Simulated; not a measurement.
# Li4S, PBE: a self-consistent calculation at fixed positions

Program: an electronic-structure code (development build), plane waves with its own PAW datasets. The cell is a crystal's, with a point defect. It was generated, and needn't be a real material.

## Input

Lengths are in Å, energies in eV and positions fractional. Keys for the starting density, mixing and convergence are left out.

```yaml
crystal:
  lattice:
    - [-2.80492, 0.003117, 2.834839]
    - [2.792411, -0.005667, 2.822331]
    - [-0.008784, 5.657571, -0.00255]
  atoms:
    - { symbol: Li, position: [0.057616, 0.463618, 0.212766] }
    - { symbol: Li, position: [0.502217, 0.916919, 0.748518] }
    - { symbol: Li, position: [0.939647, 0.509457, 0.767676] }
    - { symbol: Li, position: [0.463723, 0.963019, 0.259464] }
    - { symbol: S, position: [0.036647, 0.985625, 0.984006] }
kpoints:
  mp_grid: { grid: [5, 5, 3], shift: [0.5, 0.0, 0.0] }
magnetization:
  spin_polarized: false
scf:
  occupations: { method: fermi_dirac, width: 0.0153 }
  lower_state_search: "off"
hamiltonian:
  pseudopotentials: { kind: paw }
  xc: pbe
basis:
  ecutwfc: 420
```

## Result

- Free energy: -1723.9306 eV per cell, -344.7861 eV per atom (its zero depends on the PAW datasets)
- Energy extrapolated to zero smearing: -1723.9304 eV per cell
- Valence electrons: 18
- k-points at the start of the run: 38
- Spin: not polarised

Electrons near each atom are the smooth valence density's integral over a sphere (radii in Å: Li 1.40, S 1.32). The spheres may overlap, only waves up to 11 Å⁻¹ are summed, and the values aren't ionic charges.

| Atom | Electrons |
|---|---|
| Li 1 | 2.81 |
| Li 2 | 2.77 |
| Li 3 | 2.81 |
| Li 4 | 2.69 |
| S 5 | 5.45 |

Long-wave Fourier components of the smooth valence density, as its integral over the cell times exp(-iG·r), in electrons:

| h k l | d, Å | Re | Im |
|---|---|---|---|
| 0 0 1 | 5.657 | 5.40 | 0.54 |
| 1 0 0 | 3.988 | 3.49 | -1.34 |
| 0 1 0 | 3.970 | 3.48 | 1.54 |
| 1 0 1 | 3.262 | 2.09 | -0.50 |
| 1 0 -1 | 3.257 | 5.55 | -1.06 |
| 0 1 -1 | 3.254 | 3.45 | 0.12 |
| 0 1 1 | 3.245 | 1.29 | 0.20 |
| 0 0 2 | 2.829 | -4.37 | 0.26 |
| 1 1 0 | 2.829 | -4.14 | -2.31 |
| 1 -1 0 | 2.799 | -4.06 | 0.36 |
| 1 1 -1 | 2.531 | 0.46 | -0.47 |
| 1 1 1 | 2.529 | 2.08 | 0.00 |
| 1 -1 1 | 2.512 | 2.06 | -0.22 |
| 1 -1 -1 | 2.505 | 0.41 | -0.69 |

This state isn't known to be the ground state.
